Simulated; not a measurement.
# Ru2Si2Ho, PBE: a self-consistent calculation at fixed positions

Program: an electronic-structure code (development build), plane waves with its own PAW datasets. The cell is strained, with displaced atoms. It was generated, and needn't be a real material.

## Input

Lengths are in Å, energies in eV and positions fractional. Keys for the starting density, mixing and convergence are left out.

```yaml
crystal:
  lattice:
    - [-0.003908, 4.178334, 0.002755]
    - [4.184337, -0.003908, 0.000365]
    - [2.089796, 2.084053, -4.794551]
  atoms:
    - { symbol: Ru, position: [0.801365, 0.224564, 0.482703] }
    - { symbol: Ru, position: [0.273075, 0.706464, 0.45718] }
    - { symbol: Si, position: [0.375646, 0.371149, 0.192184] }
    - { symbol: Si, position: [0.660997, 0.649647, 0.760307] }
    - { symbol: Ho, position: [0.039753, 0.016097, 0.980588] }
kpoints:
  mp_grid: { grid: [5, 5, 4], shift: [0.0, 0.0, 0.0] }
magnetization:
  spin_polarized: false
scf:
  occupations: { method: fermi_dirac }
  lower_state_search: "off"
hamiltonian:
  pseudopotentials: { kind: paw }
  xc: pbe
basis:
  ecutwfc: 420
```

## Result

- Free energy: -24348.3050 eV per cell, -4869.6610 eV per atom (its zero depends on the PAW datasets)
- Energy extrapolated to zero smearing: -24347.9277 eV per cell
- Valence electrons: 61
- k-points at the start of the run: 51
- Spin: not polarised

Electrons near each atom are the smooth valence density's integral over a sphere (radii in Å: Ru 1.40, Si 1.40, Ho 1.40). The spheres may overlap, only waves up to 11 Å⁻¹ are summed, and the values aren't ionic charges.

| Atom | Electrons |
|---|---|
| Ru 1 | 15.36 |
| Ru 2 | 15.26 |
| Si 3 | 4.11 |
| Si 4 | 3.98 |
| Ho 5 | 18.99 |

Long-wave Fourier components of the smooth valence density, as its integral over the cell times exp(-iG·r), in electrons:

| h k l | d, Å | Re | Im |
|---|---|---|---|
| 0 0 1 | 4.796 | -7.38 | -2.64 |
| 0 1 0 | 3.836 | 11.9 | -1.73 |
| 0 1 1 | 3.835 | 15.3 | 1.31 |
| 1 0 0 | 3.833 | 14.9 | -4.10 |
| 1 0 1 | 3.829 | 8.22 | -1.95 |
| 1 -1 0 | 2.959 | -1.75 | 6.31 |
| 1 1 1 | 2.954 | -3.30 | -6.34 |
| 1 0 -1 | 2.541 | 11.7 | -4.46 |
| 0 1 -1 | 2.541 | 11.9 | -2.84 |
| 0 1 2 | 2.540 | 9.21 | -0.23 |
| 1 0 2 | 2.538 | 16.1 | 0.57 |
| 1 -1 -1 | 2.519 | 24.5 | -12.8 |
| 1 -1 1 | 2.518 | 27.5 | -4.46 |
| 1 1 0 | 2.516 | 26.7 | -4.28 |

This state isn't known to be the ground state.
